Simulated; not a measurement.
# V2Ca6N6, r2SCAN: a self-consistent calculation at fixed positions

Program: an electronic-structure code (development build), plane waves with its own PAW datasets. The cell matches entry 1005057 of the Crystallography Open Database, at 1.000 times its volume per atom.

## Input

Lengths are in Å, energies in eV and positions fractional. Keys for the starting density, mixing and convergence are left out.

```yaml
crystal:
  lattice:
    - [6.716677, 0.0, 0.0]
    - [0.0, 5.063756, 0.0]
    - [1.295988, 0.0, 6.593512]
  atoms:
    - { symbol: V, position: [0.8028, 0.25, 0.3028] }
    - { symbol: V, position: [0.1972, 0.75, 0.6972] }
    - { symbol: Ca, position: [0.3915, 0.25, 0.8915] }
    - { symbol: Ca, position: [0.6085, 0.75, 0.1085] }
    - { symbol: Ca, position: [0.9021, 0.25, 0.8297] }
    - { symbol: Ca, position: [0.0979, 0.75, 0.1703] }
    - { symbol: Ca, position: [0.3298, 0.25, 0.4022] }
    - { symbol: Ca, position: [0.6702, 0.75, 0.5978] }
    - { symbol: "N", position: [0.6268, 0.25, 0.1271] }
    - { symbol: "N", position: [0.3732, 0.75, 0.8729] }
    - { symbol: "N", position: [0.318, 0.75, 0.4315] }
    - { symbol: "N", position: [0.682, 0.25, 0.5685] }
    - { symbol: "N", position: [0.9317, 0.75, 0.8159] }
    - { symbol: "N", position: [0.0683, 0.25, 0.1841] }
kpoints:
  mp_grid: { grid: [3, 4, 3], shift: [0.5, 0.5, 0.5] }
magnetization:
  spin_polarized: false
scf:
  occupations: { method: fermi_dirac }
  lower_state_search: "off"
hamiltonian:
  pseudopotentials: { kind: paw }
  xc: r2scan
basis:
  ecutwfc: 500
```

## Result

- Free energy: -19090.7406 eV per cell, -1363.6243 eV per atom (its zero depends on the PAW datasets)
- Energy extrapolated to zero smearing: -19090.7398 eV per cell
- Valence electrons: 116
- k-points at the start of the run: 10
- Spin: not polarised

Electrons near each atom are the smooth valence density's integral over a sphere (radii in Å: V 1.40, Ca 1.40, N 1.02). The spheres may overlap, only waves up to 11 Å⁻¹ are summed, and the values aren't ionic charges.

| Atom | Electrons |
|---|---|
| V 1 | 13.43 |
| V 2 | 13.43 |
| Ca 3 | 8.55 |
| Ca 4 | 8.55 |
| Ca 5 | 8.54 |
| Ca 6 | 8.54 |
| Ca 7 | 8.55 |
| Ca 8 | 8.55 |
| N 9 | 4.94 |
| N 10 | 4.94 |
| N 11 | 4.87 |
| N 12 | 4.87 |
| N 13 | 4.88 |
| N 14 | 4.88 |

Long-wave Fourier components of the smooth valence density, as the integral over the cell of the density times exp(-iG·r), in electrons:

| h k l | d, Å | Re | Im |
|---|---|---|---|
| 0 0 1 | 6.593 | 1.71 | 0.00 |
| 1 0 0 | 6.591 | -1.85 | 0.00 |
| 1 0 1 | 5.188 | 10.6 | 0.00 |
| 1 0 -1 | 4.268 | -4.47 | 0.00 |
| 0 1 1 | 4.016 | -16.0 | 0.00 |
| 0 1 -1 | 4.016 | 16.0 | 0.00 |
| 1 1 0 | 4.015 | 16.0 | 0.00 |
| 1 -1 0 | 4.015 | -16.0 | 0.00 |
| 1 1 1 | 3.624 | -6.37 | 0.00 |
| 1 -1 1 | 3.624 | 6.37 | 0.00 |
| 0 0 2 | 3.297 | -14.4 | 0.00 |
| 2 0 0 | 3.295 | -14.2 | 0.00 |
| 1 1 -1 | 3.263 | 0.07 | 0.00 |
| 1 -1 -1 | 3.263 | -0.07 | 0.00 |

This state isn't known to be the ground state.
